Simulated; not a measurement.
# Pd2F6, LDA with spin-orbit coupling: a self-consistent calculation at fixed positions

Program: an electronic-structure code (development build), plane waves with its own PAW datasets. The cell is a known structure type with other elements put in, then strained and with its atoms displaced. It was generated, and needn't be a real material. It carries a charge of -1 e.

## Input

Lengths are in Å, energies in eV and positions fractional. Keys for the starting density, mixing and convergence are left out.

```yaml
crystal:
  lattice:
    - [-0.061102, -2.747115, 4.072307]
    - [2.396958, -1.655604, -4.151874]
    - [3.076718, 1.621872, 4.048411]
  atoms:
    - { symbol: Pd, position: [0.001295, 0.997276, 0.009891] }
    - { symbol: Pd, position: [0.494496, 0.495571, 0.511364] }
    - { symbol: F, position: [0.388844, 0.8817, 0.744983] }
    - { symbol: F, position: [0.112806, 0.272714, 0.747469] }
    - { symbol: F, position: [0.736709, 0.59594, 0.747433] }
    - { symbol: F, position: [0.594139, 0.115141, 0.275264] }
    - { symbol: F, position: [0.922348, 0.787603, 0.260516] }
    - { symbol: F, position: [0.240113, 0.385997, 0.211162] }
kpoints:
  mp_grid: { grid: [5, 4, 4], shift: [0.5, 0.5, 0.5] }
magnetization:
  noncollinear: true
  spin_orbit: true
scf:
  occupations: { method: fermi_dirac }
hamiltonian:
  pseudopotentials: { kind: paw_fr }
  xc: lda
total_charge: -1
basis:
  ecutwfc: 420
```

## Result

- Free energy: -18440.9167 eV per cell, -2305.1146 eV per atom (its zero depends on the PAW datasets)
- Energy extrapolated to zero smearing: -18440.8491 eV per cell
- Valence electrons: 79
- k-points at the start of the run: 40
- Spin: spinor wavefunctions, with every site's spin moment under 0.01 μB

Electrons near each atom are the smooth valence density's integral over a sphere (radii in Å: Pd 1.40, F 0.96). The spheres may overlap, only waves up to 11 Å⁻¹ are summed, and the values aren't ionic charges.

| Atom | Electrons |
|---|---|
| Pd 1 | 18.09 |
| Pd 2 | 18.12 |
| F 3 | 6.74 |
| F 4 | 6.76 |
| F 5 | 6.77 |
| F 6 | 6.73 |
| F 7 | 6.75 |
| F 8 | 6.76 |

Long-wave Fourier components of the smooth valence density, as the integral over the cell of the density times exp(-iG·r), in electrons:

| h k l | d, Å | Re | Im |
|---|---|---|---|
| 0 0 1 | 4.562 | -0.28 | 0.39 |
| 0 1 0 | 4.203 | 0.03 | -0.72 |
| 1 -1 1 | 4.093 | 0.28 | 0.66 |
| 1 0 0 | 4.062 | 0.15 | -2.24 |
| 1 -1 0 | 3.696 | 28.9 | -0.07 |
| 0 1 -1 | 3.657 | 27.4 | 4.32 |
| 1 0 1 | 3.604 | 28.5 | -4.66 |
| 0 1 1 | 2.727 | 16.6 | -4.03 |
| 1 0 -1 | 2.670 | 19.5 | 0.97 |
| 1 -1 2 | 2.651 | 21.0 | -5.09 |
| 1 -2 1 | 2.535 | 4.17 | -3.48 |
| 1 1 0 | 2.490 | 7.08 | 1.33 |
| 2 -1 1 | 2.455 | 4.97 | -2.30 |
| 1 -1 -1 | 2.339 | 2.30 | 1.27 |

This state isn't known to be the ground state.
